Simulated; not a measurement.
# As11Ag3, a composed functional: a self-consistent calculation at fixed positions

Program: an electronic-structure code (development build), plane waves with its own PAW datasets. The cell is a known structure type with other elements put in, at an estimated volume. It was generated, and needn't be a real material.

## Input

Lengths are in Å, energies in eV and positions fractional. Keys for the starting density, mixing and convergence are left out.

```yaml
crystal:
  lattice:
    - [6.771989, 3.93587, 0.0]
    - [6.771989, -3.93587, 0.0]
    - [3.323114, 0.0, -6.034734]
  atoms:
    - { symbol: As, position: [0.7336, 0.2278, 0.5304] }
    - { symbol: As, position: [0.2278, 0.7336, 0.5304] }
    - { symbol: As, position: [0.3906, 0.9446, 0.2718] }
    - { symbol: As, position: [0.9446, 0.3906, 0.2718] }
    - { symbol: Ag, position: [0.7096, 0.7096, 0.0227] }
    - { symbol: As, position: [0.1888, 0.1888, 0.0452] }
    - { symbol: As, position: [0.646, 0.1926, 0.2673] }
    - { symbol: As, position: [0.1926, 0.646, 0.2673] }
    - { symbol: Ag, position: [0.4108, 0.4108, 0.8044] }
    - { symbol: Ag, position: [0.0, 0.0, 0.0] }
    - { symbol: As, position: [0.3867, 0.0859, 0.5074] }
    - { symbol: As, position: [0.0859, 0.3867, 0.5074] }
    - { symbol: As, position: [0.5085, 0.5085, 0.051] }
    - { symbol: As, position: [0.9185, 0.9185, 0.7233] }
kpoints:
  mp_grid: { grid: [3, 3, 3], shift: [0.5, 0.5, 0.5] }
magnetization:
  spin_polarized: false
scf:
  occupations: { method: fermi_dirac }
  lower_state_search: "off"
hamiltonian:
  pseudopotentials: { kind: paw }
  xc: { exchange: r2scan, correlation: pbe }
basis:
  ecutwfc: 500
```

## Result

- Free energy: -76313.1231 eV per cell, -5450.9374 eV per atom (its zero depends on the PAW datasets)
- Energy extrapolated to zero smearing: -76313.1229 eV per cell
- Valence electrons: 222
- k-points at the start of the run: 10
- Spin: not polarised

Electrons near each atom are the smooth valence density's integral over a sphere (radii in Å: As 1.40, Ag 1.40). The spheres may overlap, only waves up to 11 Å⁻¹ are summed, and the values aren't ionic charges.

| Atom | Electrons |
|---|---|
| As 1 | 14.48 |
| As 2 | 14.48 |
| As 3 | 14.50 |
| As 4 | 14.50 |
| Ag 5 | 18.08 |
| As 6 | 14.37 |
| As 7 | 14.47 |
| As 8 | 14.47 |
| Ag 9 | 18.13 |
| Ag 10 | 18.03 |
| As 11 | 14.34 |
| As 12 | 14.34 |
| As 13 | 14.41 |
| As 14 | 14.40 |

Long-wave Fourier components of the smooth valence density, as its integral over the cell times exp(-iG·r), in electrons:

| h k l | d, Å | Re | Im |
|---|---|---|---|
| 0 1 0 | 6.559 | 2.33 | -19.3 |
| 1 0 0 | 6.559 | 2.33 | -19.3 |
| 0 0 1 | 6.035 | 3.60 | -27.7 |
| 1 1 0 | 5.932 | 20.2 | 9.24 |
| 1 1 1 | 5.880 | -22.8 | 1.32 |
| 0 1 1 | 5.183 | -7.14 | 19.0 |
| 1 0 1 | 5.183 | -7.14 | 19.0 |
| 0 1 -1 | 3.947 | 0.27 | 12.7 |
| 1 0 -1 | 3.947 | 0.27 | 12.7 |
| 1 -1 0 | 3.936 | 4.94 | 0.00 |
| 1 2 1 | 3.860 | 6.74 | -13.0 |
| 2 1 1 | 3.860 | 6.74 | -13.0 |
| 1 2 0 | 3.534 | -2.19 | 2.69 |
| 2 1 0 | 3.534 | -2.19 | 2.69 |

This state isn't known to be the ground state.
